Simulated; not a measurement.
# Tl2Br2, PBE: a self-consistent calculation at fixed positions

Program: an electronic-structure code (development build), plane waves with its own PAW datasets. The cell is strained, with displaced atoms. It was generated, and needn't be a real material.

## Input

Lengths are in Å, energies in eV and positions fractional. Keys for the starting density, mixing and convergence are left out.

```yaml
crystal:
  lattice:
    - [3.937104, -0.002471, -4.007203]
    - [0.029942, 3.996522, 0.032413]
    - [3.919727, 0.062355, 3.989826]
  atoms:
    - { symbol: Tl, position: [0.936274, 0.016117, 0.043574] }
    - { symbol: Tl, position: [0.433887, 0.004278, 0.548212] }
    - { symbol: Br, position: [0.049372, 0.488811, 0.528249] }
    - { symbol: Br, position: [0.510299, 0.486221, 0.971481] }
kpoints:
  mp_grid: { grid: [3, 5, 3], shift: [0.0, 0.0, 0.0] }
magnetization:
  spin_polarized: false
scf:
  occupations: { method: methfessel_paxton, width: 0.0638 }
  lower_state_search: "off"
hamiltonian:
  pseudopotentials: { kind: paw }
  xc: pbe
basis:
  ecutwfc: 420
```

## Result

- Free energy: -28457.6657 eV per cell, -7114.4164 eV per atom (its zero depends on the PAW datasets)
- Energy extrapolated to zero smearing: -28457.6657 eV per cell
- Valence electrons: 40
- k-points at the start of the run: 23
- Spin: not polarised

Electrons near each atom are the smooth valence density's integral over a sphere (radii in Å: Tl 1.40, Br 1.40). The spheres may overlap, only waves up to 11 Å⁻¹ are summed, and the values aren't ionic charges.

| Atom | Electrons |
|---|---|
| Tl 1 | 11.14 |
| Tl 2 | 11.20 |
| Br 3 | 6.07 |
| Br 4 | 6.06 |

Long-wave Fourier components of the smooth valence density, as its integral over the cell times exp(-iG·r), in electrons:

| h k l | d, Å | Re | Im |
|---|---|---|---|
| 1 0 0 | 5.617 | -0.24 | -1.46 |
| 0 0 1 | 5.591 | 0.04 | 2.23 |
| 1 0 -1 | 3.998 | 5.12 | 12.9 |
| 0 1 0 | 3.996 | 8.94 | -1.79 |
| 1 0 1 | 3.928 | 9.33 | 3.56 |
| 0 1 1 | 3.286 | -0.03 | -1.58 |
| 1 -1 0 | 3.257 | -0.02 | 1.13 |
| 1 1 0 | 3.255 | 0.30 | 0.24 |
| 0 1 -1 | 3.217 | 0.07 | 0.37 |
| 1 -1 -1 | 2.849 | 14.5 | 7.59 |
| 1 1 1 | 2.823 | 17.7 | 0.18 |
| 2 0 0 | 2.808 | 13.4 | 7.51 |
| 1 1 -1 | 2.804 | 15.3 | 7.00 |
| 0 0 2 | 2.796 | 15.4 | -6.96 |

This state isn't known to be the ground state.
